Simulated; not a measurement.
# ZrNi2In, HSE06: a self-consistent calculation at fixed positions

Program: an electronic-structure code (development build), plane waves with its own PAW datasets. The cell is a known structure type with other elements put in, then strained and with its atoms displaced. It was generated, and needn't be a real material.

## Input

Lengths are in Å, energies in eV and positions fractional. Keys for the starting density, mixing and convergence are left out.

```yaml
crystal:
  lattice:
    - [-0.095504, 3.037973, 3.084943]
    - [3.002312, -0.038973, 3.028411]
    - [3.026773, 3.005903, -0.063434]
  atoms:
    - { symbol: Zr, position: [0.519247, 0.479791, 0.49715] }
    - { symbol: Ni, position: [0.264556, 0.271588, 0.207853], spin: 2.0 }
    - { symbol: Ni, position: [0.761623, 0.76733, 0.788404], spin: -2.0 }
    - { symbol: In, position: [0.926602, 0.00563, 0.027678] }
kpoints:
  mp_grid: { grid: [5, 5, 5], shift: [0, 0, 0] }
magnetization:
  spin_polarized: true
scf:
  occupations: { method: fermi_dirac }
hamiltonian:
  pseudopotentials: { kind: paw }
  xc: hse06
basis:
  ecutwfc: 420
```

## Result

- Free energy: -21463.7251 eV per cell, -5365.9313 eV per atom (its zero depends on the PAW datasets)
- Energy extrapolated to zero smearing: -21463.6923 eV per cell
- Valence electrons: 61
- k-points at the start of the run: 63
- Spin: collinear, with every site's spin moment under 0.01 μB

Electrons near each atom are the smooth valence density's integral over a sphere (radii in Å: Zr 1.40, Ni 1.38, In 1.40). The spheres may overlap, only waves up to 11 Å⁻¹ are summed, and the values aren't ionic charges.

| Atom | Electrons |
|---|---|
| Zr 1 | 10.21 |
| Ni 2 | 18.04 |
| Ni 3 | 18.15 |
| In 4 | 12.07 |

Long-wave Fourier components of the smooth valence density, as the integral over the cell of the density times exp(-iG·r), in electrons:

| h k l | d, Å | Re | Im |
|---|---|---|---|
| 1 0 0 | 3.608 | 0.49 | 4.80 |
| 0 0 1 | 3.558 | 8.93 | -1.54 |
| 0 1 0 | 3.522 | 1.31 | -1.15 |
| 1 1 1 | 3.462 | -5.20 | 3.24 |
| 1 1 0 | 3.087 | -14.1 | 8.94 |
| 0 1 1 | 3.060 | -13.2 | 2.26 |
| 1 0 1 | 3.041 | -13.4 | 3.46 |
| 1 0 -1 | 2.217 | 30.0 | 0.63 |
| 1 -1 0 | 2.183 | 30.8 | 2.54 |
| 0 1 -1 | 2.169 | 30.3 | -1.78 |
| 2 1 1 | 2.163 | 28.6 | -2.88 |
| 1 1 2 | 2.132 | 27.9 | -2.99 |
| 1 2 1 | 2.132 | 29.1 | -5.09 |
| 2 1 0 | 1.880 | 0.58 | 3.45 |

This state isn't known to be the ground state.
